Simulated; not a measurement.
# Si4Pt4Lu2, r2SCAN: a self-consistent calculation at fixed positions

Program: an electronic-structure code (development build), plane waves with its own PAW datasets. The cell is a crystal's, with a point defect. It was generated, and needn't be a real material.

## Input

Lengths are in Å, energies in eV and positions fractional. Keys for the starting density, mixing and convergence are left out.

```yaml
crystal:
  lattice:
    - [-1.991295, 6.152082, 5.004675]
    - [4.247165, 0.09402, -0.007205]
    - [2.179335, 2.081414, -4.965169]
  atoms:
    - { symbol: Si, position: [0.175252, 0.356413, 0.477601] }
    - { symbol: Pt, position: [0.677998, 0.389132, 0.909098] }
    - { symbol: Si, position: [0.316181, 0.631444, 0.040232] }
    - { symbol: Si, position: [0.803538, 0.632865, 0.503295] }
    - { symbol: Lu, position: [0.005075, 0.024213, 0.004297] }
    - { symbol: Lu, position: [0.489081, 0.0815, 0.472311] }
    - { symbol: Pt, position: [0.383057, 0.250452, 0.868292] }
    - { symbol: Pt, position: [0.886539, 0.282213, 0.395917] }
    - { symbol: Si, position: [0.135304, 0.735878, 0.642165] }
    - { symbol: Pt, position: [0.617628, 0.767301, 0.122734] }
kpoints:
  mp_grid: { grid: [3, 5, 4], shift: [0.0, 0.0, 0.0] }
magnetization:
  spin_polarized: false
scf:
  occupations: { method: cold, width: 0.0109 }
  lower_state_search: "off"
hamiltonian:
  pseudopotentials: { kind: paw }
  xc: r2scan
basis:
  ecutwfc: 500
```

## Result

- Free energy: -82194.4386 eV per cell, -8219.4439 eV per atom (its zero depends on the PAW datasets)
- Energy extrapolated to zero smearing: -82194.4386 eV per cell
- Valence electrons: 138
- k-points at the start of the run: 31
- Spin: not polarised

Electrons near each atom are the smooth valence density's integral over a sphere (radii in Å: Si 1.40, Pt 1.40, Lu 1.40). The spheres may overlap, only waves up to 11 Å⁻¹ are summed, and the values aren't ionic charges.

| Atom | Electrons |
|---|---|
| Si 1 | 4.13 |
| Pt 2 | 17.46 |
| Si 3 | 3.96 |
| Si 4 | 4.38 |
| Lu 5 | 22.68 |
| Lu 6 | 22.76 |
| Pt 7 | 17.60 |
| Pt 8 | 17.51 |
| Si 9 | 3.74 |
| Pt 10 | 17.54 |

Long-wave Fourier components of the smooth valence density, as its integral over the cell times exp(-iG·r), in electrons:

| h k l | d, Å | Re | Im |
|---|---|---|---|
| 1 0 0 | 7.628 | -15.8 | 18.2 |
| 0 0 1 | 5.137 | 17.6 | -3.59 |
| 1 0 -1 | 4.971 | -4.80 | 9.80 |
| 1 -1 -1 | 3.909 | 24.8 | -7.90 |
| 0 1 0 | 3.898 | 20.8 | -30.9 |
| 2 0 0 | 3.814 | 30.7 | 3.29 |
| 1 0 1 | 3.788 | 20.8 | -2.35 |
| 0 1 1 | 3.772 | 10.8 | 2.32 |
| 1 -1 0 | 3.637 | 5.36 | -11.2 |
| 2 0 -1 | 3.594 | -1.42 | -11.1 |
| 1 1 0 | 3.326 | 0.82 | -8.64 |
| 2 -1 -1 | 3.244 | 8.55 | -16.2 |
| 1 1 1 | 3.022 | 14.3 | -0.95 |
| 2 -1 0 | 2.889 | 10.8 | 12.6 |

This state isn't known to be the ground state.
